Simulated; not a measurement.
# CdGe, r2SCAN: a self-consistent calculation at fixed positions

Program: an electronic-structure code (development build), plane waves with its own PAW datasets. The cell is a known structure type with other elements put in, at an estimated volume, with no exact symmetry. It was generated, and needn't be a real material.

## Input

Lengths are in Å, energies in eV and positions fractional. Keys for the starting density, mixing and convergence are left out.

```yaml
crystal:
  lattice:
    - [-0.06089165, 2.75631271, 2.79032332]
    - [2.78791585, -0.07244214, 2.80187282]
    - [2.75843874, 2.73838708, -0.04296602]
  atoms:
    - { symbol: Cd, position: [0.044448, 0.996548, 0.001616] }
    - { symbol: Ge, position: [0.236045, 0.300097, 0.249282] }
kpoints:
  mp_grid: { grid: [6, 6, 6], shift: [0.0, 0.0, 0.5] }
magnetization:
  spin_polarized: false
scf:
  occupations: { method: methfessel_paxton, width: 0.0474 }
  lower_state_search: "off"
hamiltonian:
  pseudopotentials: { kind: paw }
  xc: r2scan
basis:
  ecutwfc: 500
```

## Result

- Free energy: -12569.0820 eV per cell, -6284.5410 eV per atom (its zero depends on the PAW datasets)
- Energy extrapolated to zero smearing: -12569.0821 eV per cell
- Valence electrons: 34
- k-points at the start of the run: 108
- Spin: not polarised

Electrons near each atom are the smooth valence density's integral over a sphere (radii in Å: Cd 1.40, Ge 1.40). The spheres may overlap, only waves up to 11 Å⁻¹ are summed, and the values aren't ionic charges.

| Atom | Electrons |
|---|---|
| Cd 1 | 19.17 |
| Ge 2 | 13.18 |

Long-wave Fourier components of the smooth valence density, as its integral over the cell times exp(-iG·r), in electrons:

| h k l | d, Å | Re | Im |
|---|---|---|---|
| 0 1 0 | 3.279 | 11.0 | -9.31 |
| 1 0 0 | 3.260 | 14.5 | -14.0 |
| 0 0 1 | 3.232 | 14.1 | -10.2 |
| 1 1 1 | 3.167 | 15.6 | 6.02 |
| 1 1 0 | 2.817 | 3.35 | -1.18 |
| 0 1 1 | 2.802 | 3.96 | 2.98 |
| 1 0 1 | 2.782 | 2.99 | -4.50 |
| 1 -1 0 | 2.007 | 15.6 | 0.12 |
| 0 1 -1 | 1.999 | 16.1 | -1.98 |
| 1 0 -1 | 1.998 | 16.1 | -1.84 |
| 1 2 1 | 1.975 | 14.9 | -5.88 |
| 2 1 1 | 1.960 | 14.8 | -5.64 |
| 1 1 2 | 1.943 | 15.5 | -3.98 |
| 1 -1 -1 | 1.707 | 4.54 | 3.73 |

This state isn't known to be the ground state.
